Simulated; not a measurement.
# Zn2Ge4La4, a composed functional: a self-consistent calculation at fixed positions

Program: an electronic-structure code (development build), plane waves with its own PAW datasets. The cell is a known structure type with other elements put in, then strained and with its atoms displaced. It was generated, and needn't be a real material.

## Input

Lengths are in Å, energies in eV and positions fractional. Keys for the starting density, mixing and convergence are left out.

```yaml
crystal:
  lattice:
    - [7.572424, -0.05186, 0.056642]
    - [-0.05186, 7.107422, 0.080062]
    - [0.032689, 0.046206, 4.215703]
  atoms:
    - { symbol: Zn, position: [0.980911, 0.997822, 0.042238] }
    - { symbol: Zn, position: [0.49179, 0.478836, 0.0141] }
    - { symbol: Ge, position: [0.386842, 0.878694, 0.028608] }
    - { symbol: Ge, position: [0.112367, 0.380491, 0.002887] }
    - { symbol: Ge, position: [0.622038, 0.123874, 0.999695] }
    - { symbol: Ge, position: [0.869164, 0.615598, 0.994882] }
    - { symbol: La, position: [0.178192, 0.658876, 0.494104] }
    - { symbol: La, position: [0.308906, 0.165529, 0.487305] }
    - { symbol: La, position: [0.82678, 0.317758, 0.476034] }
    - { symbol: La, position: [0.663697, 0.821113, 0.515287] }
kpoints:
  mp_grid: { grid: [1, 2, 3], shift: [0, 0, 0] }
magnetization:
  spin_polarized: false
scf:
  occupations: { method: cold, width: 0.0448 }
hamiltonian:
  pseudopotentials: { kind: paw }
  xc:
    exchange: pbe
    correlation: pbe
    exx: { coeff: 0.193, omega: 0.159 }
basis:
  ecutwfc: 420
```

## Result

The hybrid ran on the mesh above. Its free energy and density were then corrected to a 3×3×4 mesh, by adding the change that a PBE run showed between the two meshes.

- Free energy: -48840.7653 eV per cell, -4884.0765 eV per atom (its zero depends on the PAW datasets)
- Valence electrons: 124
- k-points at the start of the run: 4
- Spin: not polarised

Electrons near each atom are the smooth valence density's integral over a sphere (radii in Å: Zn 1.40, Ge 1.40, La 1.40). The spheres may overlap, only waves up to 11 Å⁻¹ are summed, and the values aren't ionic charges.

| Atom | Electrons |
|---|---|
| Zn 1 | 11.07 |
| Zn 2 | 11.08 |
| Ge 3 | 13.21 |
| Ge 4 | 13.25 |
| Ge 5 | 13.19 |
| Ge 6 | 13.16 |
| La 7 | 8.28 |
| La 8 | 8.28 |
| La 9 | 8.32 |
| La 10 | 8.29 |

Long-wave Fourier components of the smooth valence density, as its integral over the cell times exp(-iG·r), in electrons:

| h k l | d, Å | Re | Im |
|---|---|---|---|
| 1 0 0 | 7.571 | -0.33 | 1.59 |
| 0 1 0 | 7.106 | -0.61 | -1.98 |
| 1 -1 0 | 5.219 | -11.4 | 2.41 |
| 1 1 0 | 5.144 | -11.5 | 0.22 |
| 0 0 1 | 4.215 | 39.4 | -6.48 |
| 2 0 0 | 3.786 | 8.19 | 2.27 |
| 1 0 1 | 3.707 | -2.46 | 1.92 |
| 0 1 1 | 3.661 | -1.22 | -4.12 |
| 1 0 -1 | 3.659 | 1.01 | 3.21 |
| 0 1 -1 | 3.590 | -0.22 | 1.28 |
| 0 2 0 | 3.553 | 9.46 | 1.47 |
| 2 -1 0 | 3.361 | 15.6 | 2.11 |
| 2 1 0 | 3.321 | -14.4 | 0.36 |
| 1 1 1 | 3.304 | -2.32 | -1.34 |

This state isn't known to be the ground state.
